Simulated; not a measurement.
# Ag4InSbLa2, a composed functional: a self-consistent calculation at fixed positions

Program: an electronic-structure code (development build), plane waves with its own PAW datasets. The cell is a crystal's, with a point defect. It was generated, and needn't be a real material.

## Input

Lengths are in Å, energies in eV and positions fractional. Keys for the starting density, mixing and convergence are left out.

```yaml
crystal:
  lattice:
    - [-3.706373, 7.485722, 3.768251]
    - [3.740076, 0.047878, 3.706198]
    - [3.753006, 3.748704, 0.034948]
  atoms:
    - { symbol: Ag, position: [0.134554, 0.355989, 0.244265] }
    - { symbol: Ag, position: [0.638262, 0.883597, 0.251785] }
    - { symbol: Ag, position: [0.372299, 0.147458, 0.734958] }
    - { symbol: Ag, position: [0.865026, 0.64826, 0.732863] }
    - { symbol: In, position: [0.0052, 0.016057, 0.967387] }
    - { symbol: Sb, position: [0.505036, 0.485801, 0.992691] }
    - { symbol: La, position: [0.24984, 0.709367, 0.470991] }
    - { symbol: La, position: [0.744041, 0.254705, 0.507258] }
kpoints:
  mp_grid: { grid: [2, 4, 4], shift: [0.0, 0.0, 0.5] }
magnetization:
  spin_polarized: false
scf:
  occupations: { method: fermi_dirac }
  lower_state_search: "off"
hamiltonian:
  pseudopotentials: { kind: paw }
  xc: { exchange: rpbe, correlation: lda }
basis:
  ecutwfc: 420
```

## Result

- Free energy: -55472.7255 eV per cell, -6934.0907 eV per atom (its zero depends on the PAW datasets)
- Energy extrapolated to zero smearing: -55472.6595 eV per cell
- Valence electrons: 126
- k-points at the start of the run: 16
- Spin: not polarised

Electrons near each atom are the smooth valence density's integral over a sphere (radii in Å: Ag 1.40, In 1.40, Sb 1.40, La 1.40). The spheres may overlap, only waves up to 11 Å⁻¹ are summed, and the values aren't ionic charges.

| Atom | Electrons |
|---|---|
| Ag 1 | 18.07 |
| Ag 2 | 18.08 |
| Ag 3 | 18.10 |
| Ag 4 | 18.07 |
| In 5 | 11.40 |
| Sb 6 | 13.06 |
| La 7 | 8.23 |
| La 8 | 8.22 |

Long-wave Fourier components of the smooth valence density, as its integral over the cell times exp(-iG·r), in electrons:

| h k l | d, Å | Re | Im |
|---|---|---|---|
| 1 0 0 | 8.628 | -2.47 | 0.87 |
| 0 1 1 | 4.522 | -0.42 | -2.54 |
| 1 0 1 | 4.487 | -2.88 | -0.14 |
| 0 1 0 | 4.450 | -1.49 | -4.04 |
| 1 1 1 | 4.340 | 9.58 | -0.86 |
| 2 0 0 | 4.314 | 1.43 | -1.67 |
| 0 0 1 | 4.286 | 5.50 | 1.49 |
| 1 -1 0 | 4.266 | 17.3 | 0.76 |
| 1 -1 -1 | 3.738 | -28.0 | -3.69 |
| 2 0 1 | 3.733 | -27.0 | 0.82 |
| 1 1 0 | 3.704 | -27.6 | 4.98 |
| 2 1 1 | 3.447 | -4.98 | 3.00 |
| 1 0 -1 | 3.408 | 0.15 | -1.25 |
| 2 -1 0 | 3.405 | 2.09 | 1.36 |

This state isn't known to be the ground state.
